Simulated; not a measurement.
# NdBr3Cs, PBE +U with spin-orbit coupling: a self-consistent calculation at fixed positions

Program: an electronic-structure code (development build), plane waves with its own PAW datasets. The cell is a known structure type with other elements put in, at an estimated volume. It was generated, and needn't be a real material.

## Input

Lengths are in Å, energies in eV and positions fractional. Keys for the starting density, mixing and convergence are left out.

```yaml
crystal:
  lattice:
    - [6.19743672, 0.0, 0.0]
    - [0.0, 6.19743672, 0.0]
    - [0.0, 0.0, 6.19743672]
  atoms:
    - { symbol: Nd, position: [0.0, 0.0, 0.0] }
    - { symbol: Br, position: [0.5, 0.0, 0.0] }
    - { symbol: Br, position: [0.0, 0.5, 0.0] }
    - { symbol: Br, position: [0.0, 0.0, 0.5] }
    - { symbol: Cs, position: [0.5, 0.5, 0.5] }
kpoints:
  mp_grid: { grid: [3, 3, 3], shift: [0.0, 0.0, 0.0] }
magnetization:
  noncollinear: true
  spin_orbit: true
scf:
  occupations: { method: fermi_dirac, width: 0.0675 }
hamiltonian:
  pseudopotentials: { kind: paw_fr }
  xc: pbe
  hubbard:
    projectors: all-electron-ortho-atomic
    sites: [{ species: Nd, l: f, u_eff: 4.18 }]
basis:
  ecutwfc: 420
```

## Result

- Free energy: -21370.1977 eV per cell, -4274.0395 eV per atom (its zero depends on the PAW datasets)
- Energy extrapolated to zero smearing: -21370.1875 eV per cell
- Valence electrons: 44
- k-points at the start of the run: 14 (the crystal's symmetry wasn't imposed)
- Spin: spinor wavefunctions, with every site's spin moment under 0.01 μB

Electrons near each atom are the smooth valence density's integral over a sphere (radii in Å: Nd 1.40, Br 1.40, Cs 1.40). The spheres may overlap, only waves up to 11 Å⁻¹ are summed, and the values aren't ionic charges.

| Atom | Electrons |
|---|---|
| Nd 1 | 11.58 |
| Br 2 | 6.09 |
| Br 3 | 6.09 |
| Br 4 | 6.09 |
| Cs 5 | 6.66 |

Eigenvalues of the Hubbard occupation matrices (spin and orbital together):

- Nd 1 4f: 0.00 0.00 0.00 0.00 0.00 0.00 0.00 0.00 0.00 0.00 0.96 0.96 0.98 0.98

Long-wave Fourier components of the smooth valence density, as its integral over the cell times exp(-iG·r), in electrons:

| h k l | d, Å | Re | Im |
|---|---|---|---|
| 0 0 1 | 6.197 | 10.5 | 0.00 |
| 0 1 0 | 6.197 | 10.5 | 0.00 |
| 1 0 0 | 6.197 | 10.5 | 0.00 |
| 0 1 1 | 4.382 | 9.75 | 0.00 |
| 0 1 -1 | 4.382 | 9.74 | 0.00 |
| 1 0 1 | 4.382 | 9.75 | 0.00 |
| 1 0 -1 | 4.382 | 9.74 | 0.00 |
| 1 1 0 | 4.382 | 9.75 | 0.00 |
| 1 -1 0 | 4.382 | 9.74 | 0.00 |
| 1 1 1 | 3.578 | -7.39 | 0.00 |
| 1 1 -1 | 3.578 | -7.39 | 0.00 |
| 1 -1 1 | 3.578 | -7.39 | 0.00 |
| 1 -1 -1 | 3.578 | -7.39 | 0.00 |
| 0 0 2 | 3.099 | 19.5 | 0.00 |

A later search on this cell and these settings reached a lower state, so the state above isn't the ground state. An open f shell has many self-consistent states, and a run often ends in a higher one.
